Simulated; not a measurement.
# Sn2Mn6N2, r2SCAN: a self-consistent calculation at fixed positions

Program: an electronic-structure code (development build), plane waves with its own PAW datasets. The cell is strained, with displaced atoms. It was generated, and needn't be a real material.

## Input

Lengths are in Å, energies in eV and positions fractional. Keys for the starting density, mixing and convergence are left out.

```yaml
crystal:
  lattice:
    - [3.978308, -0.075453, -3.918344]
    - [-0.093933, 4.022384, -0.01848]
    - [4.1893, -0.112413, 4.129335]
  atoms:
    - { symbol: Sn, position: [0.00045, 0.998203, 0.011157] }
    - { symbol: Sn, position: [0.50798, 0.005114, 0.486527] }
    - { symbol: Mn, position: [0.258279, 0.472353, 0.730941] }
    - { symbol: Mn, position: [0.772332, 0.48995, 0.230114] }
    - { symbol: Mn, position: [0.989253, 0.976935, 0.500395] }
    - { symbol: Mn, position: [0.497463, 0.983506, 0.981259] }
    - { symbol: Mn, position: [0.248979, 0.467159, 0.239243] }
    - { symbol: Mn, position: [0.747709, 0.525912, 0.725124] }
    - { symbol: "N", position: [0.006828, 0.491179, 0.490797] }
    - { symbol: "N", position: [0.550902, 0.473627, 0.019961] }
kpoints:
  mp_grid: { grid: [3, 5, 3], shift: [0.5, 0.5, 0.0] }
magnetization:
  spin_polarized: false
scf:
  occupations: { method: gaussian, width: 0.2373 }
  lower_state_search: "off"
hamiltonian:
  pseudopotentials: { kind: paw }
  xc: r2scan
basis:
  ecutwfc: 500
```

## Result

- Free energy: -36266.2181 eV per cell, -3626.6218 eV per atom (its zero depends on the PAW datasets)
- Energy extrapolated to zero smearing: -36265.9715 eV per cell
- Valence electrons: 128
- k-points at the start of the run: 23
- Spin: not polarised

Electrons near each atom are the smooth valence density's integral over a sphere (radii in Å: Sn 1.40, Mn 1.40, N 1.02). The spheres may overlap, only waves up to 11 Å⁻¹ are summed, and the values aren't ionic charges.

| Atom | Electrons |
|---|---|
| Sn 1 | 12.38 |
| Sn 2 | 12.36 |
| Mn 3 | 14.55 |
| Mn 4 | 15.25 |
| Mn 5 | 14.82 |
| Mn 6 | 14.70 |
| Mn 7 | 14.74 |
| Mn 8 | 14.79 |
| N 9 | 5.04 |
| N 10 | 5.04 |

Long-wave Fourier components of the smooth valence density, as its integral over the cell times exp(-iG·r), in electrons:

| h k l | d, Å | Re | Im |
|---|---|---|---|
| 0 0 1 | 5.878 | -1.23 | -1.14 |
| 1 0 0 | 5.582 | 1.27 | 2.31 |
| 1 0 1 | 4.076 | -11.2 | -3.52 |
| 1 0 -1 | 4.020 | -11.3 | 3.66 |
| 0 1 0 | 4.019 | -11.4 | -1.44 |
| 0 1 -1 | 3.379 | 4.09 | -1.58 |
| 1 -1 0 | 3.303 | 4.03 | -1.28 |
| 0 1 1 | 3.260 | -2.13 | 0.02 |
| 1 1 0 | 3.222 | -6.29 | 1.03 |
| 0 0 2 | 2.939 | 2.47 | -7.52 |
| 1 -1 1 | 2.930 | 0.66 | 2.27 |
| 1 1 -1 | 2.853 | 2.16 | -3.59 |
| 1 -1 -1 | 2.832 | 0.81 | -3.41 |
| 1 1 1 | 2.798 | 1.83 | -5.63 |

This state isn't known to be the ground state.
